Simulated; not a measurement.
# SnSe2Pb, r2SCAN: a self-consistent calculation at fixed positions

Program: an electronic-structure code (development build), plane waves with its own PAW datasets. The cell is a known structure type with other elements put in, at an estimated volume. It was generated, and needn't be a real material.

## Input

Lengths are in Å, energies in eV and positions fractional. Keys for the starting density, mixing and convergence are left out.

```yaml
crystal:
  lattice:
    - [3.541434, 0.0, 0.0]
    - [-1.770717, 3.066975, 0.0]
    - [0.0, 0.0, 9.625701]
  atoms:
    - { symbol: Sn, position: [0.3333, 0.6667, 0.5] }
    - { symbol: Se, position: [0.0, 0.0, 0.31] }
    - { symbol: Se, position: [0.0, 0.0, 0.69] }
    - { symbol: Pb, position: [0.0, 0.0, 0.0] }
kpoints:
  mp_grid: { grid: [6, 6, 2], shift: [0.0, 0.0, 0.0] }
magnetization:
  spin_polarized: false
scf:
  occupations: { method: fermi_dirac }
  lower_state_search: "off"
hamiltonian:
  pseudopotentials: { kind: paw }
  xc: r2scan
basis:
  ecutwfc: 500
```

## Result

- Free energy: -28916.0851 eV per cell, -7229.0213 eV per atom (its zero depends on the PAW datasets)
- Energy extrapolated to zero smearing: -28916.0504 eV per cell
- Valence electrons: 60
- k-points at the start of the run: 26
- Spin: not polarised

Electrons near each atom are the smooth valence density's integral over a sphere (radii in Å: Sn 1.40, Se 1.40, Pb 1.40). The spheres may overlap, only waves up to 11 Å⁻¹ are summed, and the values aren't ionic charges.

| Atom | Electrons |
|---|---|
| Sn 1 | 12.20 |
| Se 2 | 15.04 |
| Se 3 | 15.04 |
| Pb 4 | 11.85 |

Long-wave Fourier components of the smooth valence density, as its integral over the cell times exp(-iG·r), in electrons:

| h k l | d, Å | Re | Im |
|---|---|---|---|
| 0 0 1 | 9.626 | -11.4 | 0.00 |
| 0 0 2 | 4.813 | 1.60 | 0.00 |
| 0 0 3 | 3.209 | 20.2 | 0.00 |
| 1 0 0 | 3.067 | 25.6 | -7.18 |
| 0 1 0 | 3.067 | 25.6 | 7.18 |
| 1 -1 0 | 3.067 | 25.6 | 7.18 |
| 1 0 1 | 2.922 | 3.26 | 6.89 |
| 1 0 -1 | 2.922 | 3.26 | 6.89 |
| 0 1 1 | 2.922 | 3.26 | -6.89 |
| 0 1 -1 | 2.922 | 3.26 | -6.89 |
| 1 -1 1 | 2.922 | 3.26 | -6.89 |
| 1 -1 -1 | 2.922 | 3.26 | -6.89 |
| 0 1 2 | 2.587 | -11.5 | 6.16 |
| 0 1 -2 | 2.587 | -11.5 | 6.16 |

This state isn't known to be the ground state.
